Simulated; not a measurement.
# Er2Ni2Sb2, PBE: a self-consistent calculation at fixed positions

Program: an electronic-structure code (development build), plane waves with its own PAW datasets. The cell is strained, with displaced atoms. It was generated, and needn't be a real material.

## Input

Lengths are in Å, energies in eV and positions fractional. Keys for the starting density, mixing and convergence are left out.

```yaml
crystal:
  lattice:
    - [-3.157483, -0.00086, 3.192737]
    - [3.131232, -0.032527, 3.166486]
    - [-0.031667, 6.180225, -0.033388]
  atoms:
    - { symbol: Er, position: [0.978443, 0.006606, 0.468083] }
    - { symbol: Er, position: [0.514222, 0.475025, 0.037618] }
    - { symbol: Ni, position: [0.012552, 0.45398, 0.269057] }
    - { symbol: Ni, position: [0.4642, 0.99832, 0.76707] }
    - { symbol: Sb, position: [0.003048, 0.969329, 0.050405] }
    - { symbol: Sb, position: [0.465001, 0.479475, 0.498069] }
kpoints:
  mp_grid: { grid: [4, 4, 3], shift: [0.5, 0.0, 0.0] }
magnetization:
  spin_polarized: false
scf:
  occupations: { method: fermi_dirac }
  lower_state_search: "off"
hamiltonian:
  pseudopotentials: { kind: paw }
  xc: pbe
basis:
  ecutwfc: 420
```

## Result

- Free energy: -48823.1041 eV per cell, -8137.1840 eV per atom (its zero depends on the PAW datasets)
- Energy extrapolated to zero smearing: -48822.5190 eV per cell
- Valence electrons: 110
- k-points at the start of the run: 24
- Spin: not polarised

Electrons near each atom are the smooth valence density's integral over a sphere (radii in Å: Er 1.40, Ni 1.38, Sb 1.40). The spheres may overlap, only waves up to 11 Å⁻¹ are summed, and the values aren't ionic charges.

| Atom | Electrons |
|---|---|
| Er 1 | 20.33 |
| Er 2 | 20.18 |
| Ni 3 | 18.13 |
| Ni 4 | 17.56 |
| Sb 5 | 13.40 |
| Sb 6 | 13.30 |

Long-wave Fourier components of the smooth valence density, as its integral over the cell times exp(-iG·r), in electrons:

| h k l | d, Å | Re | Im |
|---|---|---|---|
| 0 0 1 | 6.180 | -1.01 | -12.7 |
| 1 0 0 | 4.490 | 0.57 | -3.52 |
| 0 1 0 | 4.453 | 0.74 | -7.14 |
| 0 1 -1 | 3.638 | -3.94 | -24.4 |
| 1 0 -1 | 3.633 | -17.9 | 32.6 |
| 1 0 1 | 3.632 | -12.2 | -30.4 |
| 0 1 1 | 3.587 | -12.9 | 28.1 |
| 1 1 0 | 3.179 | 20.7 | 1.03 |
| 1 -1 0 | 3.144 | 20.9 | -0.06 |
| 0 0 2 | 3.090 | 16.2 | 0.12 |
| 1 1 -1 | 2.840 | -1.23 | 6.90 |
| 1 1 1 | 2.815 | 1.33 | -10.5 |
| 1 -1 1 | 2.814 | 5.92 | -18.2 |
| 1 -1 -1 | 2.791 | -7.44 | 0.21 |

This state isn't known to be the ground state.
